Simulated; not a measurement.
# Bi2Zn2, r2SCAN: a self-consistent calculation at fixed positions

Program: an electronic-structure code (development build), plane waves with its own PAW datasets. The cell is strained, with displaced atoms. It was generated, and needn't be a real material.

## Input

Lengths are in Å, energies in eV and positions fractional. Keys for the starting density, mixing and convergence are left out.

```yaml
crystal:
  lattice:
    - [2.398356, 4.047844, 0.031257]
    - [-2.300168, 3.991155, 0.045762]
    - [-0.023384, 0.071686, 7.496664]
  atoms:
    - { symbol: Bi, position: [0.318818, 0.335059, 0.352776] }
    - { symbol: Bi, position: [0.629234, 0.678933, 0.935967] }
    - { symbol: Zn, position: [0.27402, 0.424549, 0.053794] }
    - { symbol: Zn, position: [0.755068, 0.682463, 0.500044] }
kpoints:
  mp_grid: { grid: [5, 5, 3], shift: [0.0, 0.0, 0.5] }
magnetization:
  spin_polarized: false
scf:
  occupations: { method: fermi_dirac }
  lower_state_search: "off"
hamiltonian:
  pseudopotentials: { kind: paw }
  xc: r2scan
basis:
  ecutwfc: 500
```

## Result

- Free energy: -31470.9147 eV per cell, -7867.7287 eV per atom (its zero depends on the PAW datasets)
- Energy extrapolated to zero smearing: -31470.8716 eV per cell
- Valence electrons: 54
- k-points at the start of the run: 38
- Spin: not polarised

Electrons near each atom are the smooth valence density's integral over a sphere (radii in Å: Bi 1.40, Zn 1.40). The spheres may overlap, only waves up to 11 Å⁻¹ are summed, and the values aren't ionic charges.

| Atom | Electrons |
|---|---|
| Bi 1 | 13.00 |
| Bi 2 | 12.80 |
| Zn 3 | 11.49 |
| Zn 4 | 10.98 |

Long-wave Fourier components of the smooth valence density, as its integral over the cell times exp(-iG·r), in electrons:

| h k l | d, Å | Re | Im |
|---|---|---|---|
| 0 0 1 | 7.495 | 3.62 | -9.11 |
| 1 0 0 | 4.099 | -12.6 | -1.86 |
| 1 1 0 | 4.018 | -21.4 | 4.39 |
| 0 1 0 | 4.013 | -22.1 | 4.72 |
| 0 0 2 | 3.748 | 20.7 | 10.4 |
| 1 0 1 | 3.603 | -17.6 | -5.31 |
| 1 0 -1 | 3.590 | 7.28 | -7.43 |
| 1 1 1 | 3.570 | 18.3 | 3.02 |
| 0 1 1 | 3.561 | -15.8 | 5.20 |
| 0 1 -1 | 3.516 | 6.19 | -4.72 |
| 1 1 -1 | 3.513 | -6.45 | -4.67 |
| 1 0 2 | 2.772 | -5.79 | 1.61 |
| 1 1 2 | 2.767 | -6.18 | -7.63 |
| 1 0 -2 | 2.760 | -0.69 | 12.9 |

This state isn't known to be the ground state.
